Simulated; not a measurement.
# Sb2YbZn2, PBE: a self-consistent calculation at fixed positions

Program: an electronic-structure code (development build), plane waves with its own PAW datasets. The cell is a slab in vacuum. It was generated, and needn't be a real material.

## Input

Lengths are in Å, energies in eV and positions fractional. Keys for the starting density, mixing and convergence are left out.

```yaml
crystal:
  lattice:
    - [4.484926, 0.0, 0.0]
    - [-2.230549, 3.866176, 0.0]
    - [0.0, 0.0, 15.570065]
  atoms:
    - { symbol: Sb, position: [0.694308, 0.323407, 0.159412] }
    - { symbol: Sb, position: [0.300984, 0.668415, 0.408743] }
    - { symbol: Yb, position: [0.970312, 0.965234, 0.058312] }
    - { symbol: Zn, position: [0.671868, 0.336004, 0.347166] }
    - { symbol: Zn, position: [0.317271, 0.672351, 0.226096] }
kpoints:
  mp_grid: { grid: [5, 5, 1], shift: [0.0, 0.0, 0.0] }
magnetization:
  spin_polarized: false
scf:
  occupations: { method: fermi_dirac }
  lower_state_search: "off"
hamiltonian:
  pseudopotentials: { kind: paw }
  xc: pbe
basis:
  ecutwfc: 420
```

## Result

- Free energy: -33401.9917 eV per cell, -6680.3983 eV per atom (its zero depends on the PAW datasets)
- Energy extrapolated to zero smearing: -33401.9231 eV per cell
- Valence electrons: 78
- k-points at the start of the run: 13
- Spin: not polarised

Electrons near each atom are the smooth valence density's integral over a sphere (radii in Å: Sb 1.40, Yb 1.40, Zn 1.40). The spheres may overlap, only waves up to 11 Å⁻¹ are summed, and the values aren't ionic charges.

| Atom | Electrons |
|---|---|
| Sb 1 | 13.30 |
| Sb 2 | 13.04 |
| Yb 3 | 22.04 |
| Zn 4 | 11.13 |
| Zn 5 | 11.14 |

Long-wave Fourier components of the smooth valence density, as its integral over the cell times exp(-iG·r), in electrons:

| h k l | d, Å | Re | Im |
|---|---|---|---|
| 0 0 1 | 15.570 | 12.5 | -50.1 |
| 0 0 2 | 7.785 | 1.84 | -7.72 |
| 0 0 3 | 5.190 | 4.46 | -25.6 |
| 0 0 4 | 3.893 | -11.7 | -3.41 |
| 1 0 0 | 3.885 | 2.91 | 3.17 |
| 1 -1 0 | 3.874 | -6.63 | -1.14 |
| 0 1 0 | 3.866 | -1.15 | 3.93 |
| 1 0 1 | 3.769 | 22.1 | 16.6 |
| 1 0 -1 | 3.769 | 17.2 | 5.17 |
| 1 -1 1 | 3.760 | 19.3 | 7.45 |
| 1 -1 -1 | 3.760 | 22.7 | -18.4 |
| 0 1 1 | 3.752 | 20.6 | 5.34 |
| 0 1 -1 | 3.752 | 20.5 | -11.7 |
| 1 0 2 | 3.476 | 27.5 | -14.5 |

This state isn't known to be the ground state.
